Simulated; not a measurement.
# O8Cu4Sr4, PBE: a self-consistent calculation at fixed positions

Program: an electronic-structure code (development build), plane waves with its own PAW datasets. The cell matches entry 1525982 of the Crystallography Open Database, at 0.993 times its volume per atom.

## Input

Lengths are in Å, energies in eV and positions fractional. Keys for the starting density, mixing and convergence are left out.

```yaml
crystal:
  lattice:
    - [1.78172351, 8.13996248, 0.0]
    - [1.78172351, -8.13996248, 0.0]
    - [0.0, 0.0, -7.74939991]
  atoms:
    - { symbol: O, position: [0.942, 0.058, 0.375] }
    - { symbol: O, position: [0.942, 0.058, 0.875] }
    - { symbol: O, position: [0.058, 0.942, 0.125] }
    - { symbol: O, position: [0.058, 0.942, 0.625] }
    - { symbol: O, position: [0.181, 0.819, 0.375] }
    - { symbol: O, position: [0.181, 0.819, 0.875] }
    - { symbol: O, position: [0.819, 0.181, 0.125] }
    - { symbol: O, position: [0.819, 0.181, 0.625] }
    - { symbol: Cu, position: [0.062, 0.938, 0.375] }
    - { symbol: Cu, position: [0.062, 0.938, 0.875] }
    - { symbol: Cu, position: [0.938, 0.062, 0.125] }
    - { symbol: Cu, position: [0.938, 0.062, 0.625] }
    - { symbol: Sr, position: [0.32, 0.68, 0.375] }
    - { symbol: Sr, position: [0.32, 0.68, 0.875] }
    - { symbol: Sr, position: [0.68, 0.32, 0.125] }
    - { symbol: Sr, position: [0.68, 0.32, 0.625] }
kpoints:
  mp_grid: { grid: [5, 5, 3], shift: [0.0, 0.0, 0.0] }
magnetization:
  spin_polarized: true
scf:
  occupations: { method: fermi_dirac }
hamiltonian:
  pseudopotentials: { kind: paw }
  xc: pbe
total_charge: -1
basis:
  ecutwfc: 420
```

## Result

- Free energy: -45213.0248 eV per cell, -2825.8141 eV per atom (its zero depends on the PAW datasets)
- Energy extrapolated to zero smearing: -45212.9434 eV per cell
- Valence electrons: 165
- k-points at the start of the run: 18
- Spin: collinear, with every site's spin moment under 0.01 μB

Electrons near each atom are the smooth valence density's integral over a sphere (radii in Å: O 0.95, Cu 1.40, Sr 1.40). The spheres may overlap, only waves up to 11 Å⁻¹ are summed, and the values aren't ionic charges.

| Atom | Electrons |
|---|---|
| O 1 | 5.67 |
| O 2 | 5.67 |
| O 3 | 5.67 |
| O 4 | 5.67 |
| O 5 | 5.70 |
| O 6 | 5.70 |
| O 7 | 5.70 |
| O 8 | 5.70 |
| Cu 9 | 19.20 |
| Cu 10 | 19.20 |
| Cu 11 | 19.20 |
| Cu 12 | 19.20 |
| Sr 13 | 8.24 |
| Sr 14 | 8.24 |
| Sr 15 | 8.24 |
| Sr 16 | 8.24 |

Long-wave Fourier components of the smooth valence density, as its integral over the cell times exp(-iG·r), in electrons:

| h k l | d, Å | Re | Im |
|---|---|---|---|
| 1 -1 0 | 8.140 | 31.8 | 0.00 |
| 2 -2 0 | 4.070 | -4.98 | 0.00 |
| 1 -1 2 | 3.499 | 28.2 | 0.00 |
| 1 -1 -2 | 3.499 | -28.2 | 0.00 |
| 0 1 0 | 3.481 | 74.0 | 0.00 |
| 1 0 0 | 3.481 | 74.0 | 0.00 |
| 1 -2 0 | 2.979 | 31.1 | 0.00 |
| 2 -1 0 | 2.979 | 31.1 | 0.00 |
| 2 -2 2 | 2.806 | 38.7 | 0.00 |
| 2 -2 -2 | 2.806 | -38.7 | 0.00 |
| 3 -3 0 | 2.713 | -19.3 | 0.00 |
| 0 1 2 | 2.590 | -43.6 | 0.00 |
| 0 1 -2 | 2.590 | 43.6 | 0.00 |
| 1 0 2 | 2.590 | 43.6 | 0.00 |

This state isn't known to be the ground state.
